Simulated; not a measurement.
# SeCsCl6, r2SCAN: a self-consistent calculation at fixed positions

Program: an electronic-structure code (development build), plane waves with its own PAW datasets. The cell is a crystal's, with a point defect. It was generated, and needn't be a real material.

## Input

Lengths are in Å, energies in eV and positions fractional. Keys for the starting density, mixing and convergence are left out.

```yaml
crystal:
  lattice:
    - [0.09679, 5.248439, 5.325805]
    - [5.229843, 0.044448, 5.378147]
    - [5.184813, 5.255751, 0.089478]
  atoms:
    - { symbol: Se, position: [0.001471, 0.012375, 0.003766] }
    - { symbol: Cs, position: [0.75225, 0.732087, 0.748386] }
    - { symbol: Cl, position: [0.767594, 0.272329, 0.213269] }
    - { symbol: Cl, position: [0.242459, 0.752175, 0.236018] }
    - { symbol: Cl, position: [0.222565, 0.768511, 0.769603] }
    - { symbol: Cl, position: [0.725529, 0.269885, 0.77373] }
    - { symbol: Cl, position: [0.244803, 0.231642, 0.756107] }
    - { symbol: Cl, position: [0.770873, 0.774964, 0.227157] }
kpoints:
  mp_grid: { grid: [3, 3, 3], shift: [0.0, 0.0, 0.0] }
magnetization:
  spin_polarized: false
scf:
  occupations: { method: fermi_dirac }
  lower_state_search: "off"
hamiltonian:
  pseudopotentials: { kind: paw }
  xc: r2scan
basis:
  ecutwfc: 500
```

## Result

- Free energy: -17671.0106 eV per cell, -2208.8763 eV per atom (its zero depends on the PAW datasets)
- Energy extrapolated to zero smearing: -17670.8791 eV per cell
- Valence electrons: 67
- k-points at the start of the run: 14
- Spin: not polarised

Electrons near each atom are the smooth valence density's integral over a sphere (radii in Å: Se 1.40, Cs 1.40, Cl 1.28). The spheres may overlap, only waves up to 11 Å⁻¹ are summed, and the values aren't ionic charges.

| Atom | Electrons |
|---|---|
| Se 1 | 14.59 |
| Cs 2 | 6.68 |
| Cl 3 | 6.10 |
| Cl 4 | 6.08 |
| Cl 5 | 6.08 |
| Cl 6 | 6.03 |
| Cl 7 | 6.10 |
| Cl 8 | 6.08 |

Long-wave Fourier components of the smooth valence density, as its integral over the cell times exp(-iG·r), in electrons:

| h k l | d, Å | Re | Im |
|---|---|---|---|
| 1 1 1 | 6.129 | 17.9 | -8.02 |
| 0 1 0 | 6.060 | 14.1 | 5.36 |
| 0 0 1 | 5.992 | 18.5 | 6.26 |
| 1 0 0 | 5.979 | 16.1 | 6.26 |
| 1 1 0 | 5.306 | 18.7 | -1.74 |
| 1 0 1 | 5.230 | 18.5 | -0.23 |
| 0 1 1 | 5.157 | 18.4 | -2.01 |
| 1 2 1 | 3.749 | 7.10 | -0.03 |
| 2 1 1 | 3.737 | 7.26 | -1.45 |
| 0 1 -1 | 3.712 | 7.06 | -0.79 |
| 1 1 2 | 3.690 | 7.44 | -0.63 |
| 1 -1 0 | 3.654 | 7.33 | -2.83 |
| 1 0 -1 | 3.649 | 7.54 | 2.24 |
| 2 2 1 | 3.220 | 7.49 | 1.59 |

This state isn't known to be the ground state.
